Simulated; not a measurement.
# KZrBeP2, r2SCAN: a self-consistent calculation at fixed positions

Program: an electronic-structure code (development build), plane waves with its own PAW datasets. The cell is a crystal's, with a point defect. It was generated, and needn't be a real material.

## Input

Lengths are in Å, energies in eV and positions fractional. Keys for the starting density, mixing and convergence are left out.

```yaml
crystal:
  lattice:
    - [-0.024282, 3.872453, -0.018425]
    - [3.808734, -0.024282, -0.002901]
    - [1.897075, 1.954887, -6.532014]
  atoms:
    - { symbol: K, position: [0.014974, 0.985016, 0.996183] }
    - { symbol: Zr, position: [0.751519, 0.252292, 0.513659] }
    - { symbol: Be, position: [0.242096, 0.74202, 0.501131] }
    - { symbol: P, position: [0.361452, 0.384805, 0.274462] }
    - { symbol: P, position: [0.636341, 0.631298, 0.715038] }
kpoints:
  mp_grid: { grid: [5, 5, 3], shift: [0.5, 0.0, 0.0] }
magnetization:
  spin_polarized: false
scf:
  occupations: { method: gaussian, width: 0.1253 }
  lower_state_search: "off"
hamiltonian:
  pseudopotentials: { kind: paw }
  xc: r2scan
basis:
  ecutwfc: 500
```

## Result

- Free energy: -7351.8878 eV per cell, -1470.3776 eV per atom (its zero depends on the PAW datasets)
- Energy extrapolated to zero smearing: -7351.8768 eV per cell
- Valence electrons: 33
- k-points at the start of the run: 38
- Spin: not polarised

Electrons near each atom are the smooth valence density's integral over a sphere (radii in Å: K 1.40, Zr 1.40, Be 1.31, P 1.39). The spheres may overlap, only waves up to 11 Å⁻¹ are summed, and the values aren't ionic charges.

| Atom | Electrons |
|---|---|
| K 1 | 7.89 |
| Zr 2 | 10.58 |
| Be 3 | 1.98 |
| P 4 | 4.70 |
| P 5 | 4.99 |

Long-wave Fourier components of the smooth valence density, as its integral over the cell times exp(-iG·r), in electrons:

| h k l | d, Å | Re | Im |
|---|---|---|---|
| 0 0 1 | 6.521 | -5.45 | 0.99 |
| 1 0 1 | 3.722 | 1.84 | -7.11 |
| 1 0 0 | 3.702 | 2.59 | 5.98 |
| 0 1 1 | 3.657 | 3.77 | 7.20 |
| 0 1 0 | 3.654 | 1.99 | -5.73 |
| 0 0 2 | 3.261 | 8.49 | -1.14 |
| 1 0 2 | 2.905 | 9.01 | 5.07 |
| 1 0 -1 | 2.878 | 8.15 | -5.72 |
| 0 1 2 | 2.867 | 6.78 | -4.25 |
| 0 1 -1 | 2.862 | 7.19 | 5.19 |
| 1 -1 0 | 2.733 | 1.75 | -0.72 |
| 1 1 1 | 2.698 | 1.80 | 0.61 |
| 1 -1 1 | 2.525 | 8.96 | -1.07 |
| 1 -1 -1 | 2.515 | 8.41 | -0.49 |

This state isn't known to be the ground state.
